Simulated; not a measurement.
# Bi8I8, r2SCAN: a self-consistent calculation at fixed positions

Program: an electronic-structure code (development build), plane waves with its own PAW datasets. The cell matches entry 1528275 of the Crystallography Open Database, at 1.010 times its volume per atom.

## Input

Lengths are in Å, energies in eV and positions fractional. Keys for the starting density, mixing and convergence are left out.

```yaml
crystal:
  lattice:
    - [7.14722819, 2.22168666, 0.0]
    - [7.14722819, -2.22168666, 0.0]
    - [1.03469989, 0.0, -20.01059325]
  atoms:
    - { symbol: Bi, position: [0.0012, 0.0012, 0.8963] }
    - { symbol: Bi, position: [0.9988, 0.9988, 0.1037] }
    - { symbol: I, position: [0.1101, 0.1101, 0.5592] }
    - { symbol: I, position: [0.8899, 0.8899, 0.4408] }
    - { symbol: I, position: [0.6391, 0.6391, 0.9442] }
    - { symbol: I, position: [0.3609, 0.3609, 0.0558] }
    - { symbol: I, position: [0.3932, 0.3932, 0.6374] }
    - { symbol: I, position: [0.6068, 0.6068, 0.3626] }
    - { symbol: Bi, position: [0.6977, 0.6977, 0.7587] }
    - { symbol: Bi, position: [0.3023, 0.3023, 0.2413] }
    - { symbol: Bi, position: [0.0535, 0.0535, 0.7459] }
    - { symbol: Bi, position: [0.9465, 0.9465, 0.2541] }
    - { symbol: Bi, position: [0.2524, 0.2524, 0.3914] }
    - { symbol: Bi, position: [0.7476, 0.7476, 0.6086] }
    - { symbol: I, position: [0.3606, 0.3606, 0.8499] }
    - { symbol: I, position: [0.6394, 0.6394, 0.1501] }
kpoints:
  mp_grid: { grid: [4, 4, 1], shift: [0.5, 0.5, 0.0] }
magnetization:
  spin_polarized: false
scf:
  occupations: { method: methfessel_paxton, width: 0.0111 }
  lower_state_search: "off"
hamiltonian:
  pseudopotentials: { kind: paw }
  xc: r2scan
basis:
  ecutwfc: 500
```

## Result

- Free energy: -159517.9076 eV per cell, -9969.8692 eV per atom (its zero depends on the PAW datasets)
- Energy extrapolated to zero smearing: -159517.9076 eV per cell
- Valence electrons: 256
- k-points at the start of the run: 6
- Spin: not polarised

Electrons near each atom are the smooth valence density's integral over a sphere (radii in Å: Bi 1.40, I 1.40). The spheres may overlap, only waves up to 11 Å⁻¹ are summed, and the values aren't ionic charges.

| Atom | Electrons |
|---|---|
| Bi 1 | 12.63 |
| Bi 2 | 12.63 |
| I 3 | 15.07 |
| I 4 | 15.07 |
| I 5 | 15.06 |
| I 6 | 15.06 |
| I 7 | 15.07 |
| I 8 | 15.07 |
| Bi 9 | 12.80 |
| Bi 10 | 12.80 |
| Bi 11 | 12.79 |
| Bi 12 | 12.79 |
| Bi 13 | 12.64 |
| Bi 14 | 12.64 |
| I 15 | 15.06 |
| I 16 | 15.06 |

Long-wave Fourier components of the smooth valence density, as its integral over the cell times exp(-iG·r), in electrons:

| h k l | d, Å | Re | Im |
|---|---|---|---|
| 0 0 1 | 20.011 | -0.43 | 0.00 |
| 0 0 2 | 10.005 | -9.37 | 0.00 |
| 1 1 0 | 7.138 | 1.49 | 0.00 |
| 1 1 1 | 6.835 | 28.0 | 0.00 |
| 0 0 3 | 6.670 | -1.41 | 0.00 |
| 1 1 -1 | 6.616 | 13.4 | 0.00 |
| 1 1 2 | 5.958 | 2.69 | 0.00 |
| 1 1 -2 | 5.674 | 1.86 | 0.00 |
| 1 1 3 | 5.004 | -11.2 | 0.00 |
| 0 0 4 | 5.003 | -36.4 | 0.00 |
| 1 1 -3 | 4.753 | -7.28 | 0.00 |
| 0 1 0 | 4.243 | 0.38 | 0.00 |
| 1 0 0 | 4.243 | 0.38 | 0.00 |
| 1 1 4 | 4.200 | 4.56 | 0.00 |

This state isn't known to be the ground state.
